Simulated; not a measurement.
# V4F6, PBE +U: a self-consistent calculation at fixed positions

Program: an electronic-structure code (development build), plane waves with its own PAW datasets. The cell is a known structure type with other elements put in, at an estimated volume. It was generated, and needn't be a real material.

## Input

Lengths are in Å, energies in eV and positions fractional. Keys for the starting density, mixing and convergence are left out.

```yaml
crystal:
  lattice:
    - [2.51049019, -4.79396635, 0.0]
    - [0.0, 3.05431977, -4.46718666]
    - [3.32197829, 4.79396635, 0.0]
  atoms:
    - { symbol: V, position: [0.355, 0.645, 0.065] }
    - { symbol: V, position: [0.145, 0.855, 0.435] }
    - { symbol: V, position: [0.645, 0.355, 0.935] }
    - { symbol: V, position: [0.855, 0.145, 0.565] }
    - { symbol: F, position: [0.542, 0.75, 0.75] }
    - { symbol: F, position: [0.25, 0.042, 0.75] }
    - { symbol: F, position: [0.958, 0.458, 0.75] }
    - { symbol: F, position: [0.458, 0.25, 0.25] }
    - { symbol: F, position: [0.75, 0.958, 0.25] }
    - { symbol: F, position: [0.042, 0.542, 0.25] }
kpoints:
  mp_grid: { grid: [4, 4, 4], shift: [0.0, 0.0, 0.0] }
magnetization:
  spin_polarized: true
scf:
  occupations: { method: fermi_dirac }
hamiltonian:
  pseudopotentials: { kind: paw }
  xc: pbe
  hubbard:
    projectors: all-electron-atomic
    sites: [{ species: V, l: d, u_eff: 5.47 }]
basis:
  ecutwfc: 420
```

## Result

- Free energy: -16489.9991 eV per cell, -1648.9999 eV per atom (its zero depends on the PAW datasets)
- Energy extrapolated to zero smearing: -16489.9266 eV per cell
- Valence electrons: 94
- k-points at the start of the run: 36 (the crystal's symmetry wasn't imposed)
- Spin: collinear
- Total spin moment of the cell: about 13.7 μB

Electrons near each atom are the smooth valence density's integral over a sphere (radii in Å: V 1.40, F 0.96). The spheres may overlap, only waves up to 11 Å⁻¹ are summed, and the values aren't ionic charges. The spin moments are the program's own, from other spheres that don't overlap.

| Atom | Electrons | Spin moment, μB |
|---|---|---|
| V 1 | 12.06 | 2.50 |
| V 2 | 12.06 | 2.50 |
| V 3 | 12.07 | 2.50 |
| V 4 | 12.07 | 2.51 |
| F 5 | 6.77 | 0.02 |
| F 6 | 6.77 | 0.02 |
| F 7 | 6.76 | 0.01 |
| F 8 | 6.77 | 0.02 |
| F 9 | 6.77 | 0.02 |
| F 10 | 6.77 | 0.03 |

Long-wave Fourier components of the smooth valence density, as its integral over the cell times exp(-iG·r), in electrons:

| h k l | d, Å | Re | Im |
|---|---|---|---|
| 1 0 0 | 4.467 | 0.00 | 0.03 |
| 0 1 0 | 4.467 | 0.00 | -0.03 |
| 1 -1 -1 | 4.467 | 0.00 | 0.03 |
| 1 0 -1 | 3.957 | -15.5 | -0.05 |
| 0 1 1 | 3.957 | -15.5 | -0.05 |
| 1 -1 0 | 3.957 | -15.5 | 0.00 |
| 1 0 1 | 2.901 | -23.6 | 0.02 |
| 0 1 -1 | 2.901 | -23.6 | 0.02 |
| 1 -1 -2 | 2.901 | -23.6 | 0.00 |
| 1 1 0 | 2.706 | 17.0 | 0.00 |
| 2 -1 -1 | 2.706 | 17.0 | 0.00 |
| 1 -2 -1 | 2.706 | 17.0 | 0.00 |
| 1 -1 1 | 2.500 | 0.00 | -0.02 |
| 0 0 2 | 2.462 | -9.11 | 0.00 |

A later search on this cell and these settings reached a state 4.4 meV per atom lower, so the state above isn't the ground state.
